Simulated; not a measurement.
# Mo6C2, a composed functional: a self-consistent calculation at fixed positions

Program: an electronic-structure code (development build), plane waves with its own PAW datasets. The cell is a known structure type with other elements put in, at an estimated volume. It was generated, and needn't be a real material.

## Input

Lengths are in Å, energies in eV and positions fractional. Keys for the starting density, mixing and convergence are left out.

```yaml
crystal:
  lattice:
    - [4.683465, 0.0, 0.0]
    - [0.0, 4.683465, 0.0]
    - [0.0, 0.0, 4.683465]
  atoms:
    - { symbol: Mo, position: [0.25, 0.0, 0.5] }
    - { symbol: Mo, position: [0.5, 0.75, 0.0] }
    - { symbol: Mo, position: [0.75, 0.0, 0.5] }
    - { symbol: Mo, position: [0.5, 0.25, 0.0] }
    - { symbol: Mo, position: [0.0, 0.5, 0.75] }
    - { symbol: Mo, position: [0.0, 0.5, 0.25] }
    - { symbol: C, position: [0.0, 0.0, 0.0] }
    - { symbol: C, position: [0.5, 0.5, 0.5] }
kpoints:
  mp_grid: { grid: [4, 4, 4], shift: [0.5, 0.5, 0.5] }
magnetization:
  spin_polarized: false
scf:
  occupations: { method: fermi_dirac }
  lower_state_search: "off"
hamiltonian:
  pseudopotentials: { kind: paw }
  xc:
    exchange: { pbe: { weight: 1.0, kappa: 0.622, mu: 0.187 } }
    correlation: lda
basis:
  ecutwfc: 420
```

## Result

- Free energy: -30366.8413 eV per cell, -3795.8552 eV per atom (its zero depends on the PAW datasets)
- Energy extrapolated to zero smearing: -30366.7844 eV per cell
- Valence electrons: 92
- k-points at the start of the run: 4
- Spin: not polarised

Electrons near each atom are the smooth valence density's integral over a sphere (radii in Å: Mo 1.40, C 1.06). The spheres may overlap, only waves up to 11 Å⁻¹ are summed, and the values aren't ionic charges.

| Atom | Electrons |
|---|---|
| Mo 1 | 13.22 |
| Mo 2 | 13.22 |
| Mo 3 | 13.22 |
| Mo 4 | 13.22 |
| Mo 5 | 13.22 |
| Mo 6 | 13.22 |
| C 7 | 3.50 |
| C 8 | 3.50 |

Long-wave Fourier components of the smooth valence density, as its integral over the cell times exp(-iG·r), in electrons:

| h k l | d, Å | Re | Im |
|---|---|---|---|
| 0 1 1 | 3.312 | -12.0 | 0.00 |
| 0 1 -1 | 3.312 | -12.0 | 0.00 |
| 1 0 1 | 3.312 | -12.0 | 0.00 |
| 1 0 -1 | 3.312 | -12.0 | 0.00 |
| 1 1 0 | 3.312 | -12.0 | 0.00 |
| 1 -1 0 | 3.312 | -12.0 | 0.00 |
| 0 0 2 | 2.342 | 14.9 | 0.00 |
| 0 2 0 | 2.342 | 14.9 | 0.00 |
| 2 0 0 | 2.342 | 14.9 | 0.00 |
| 0 1 2 | 2.095 | 18.9 | 0.00 |
| 0 1 -2 | 2.095 | 18.9 | 0.00 |
| 0 2 1 | 2.095 | -18.9 | 0.00 |
| 0 2 -1 | 2.095 | -18.9 | 0.00 |
| 1 0 2 | 2.095 | -18.9 | 0.00 |

This state isn't known to be the ground state.
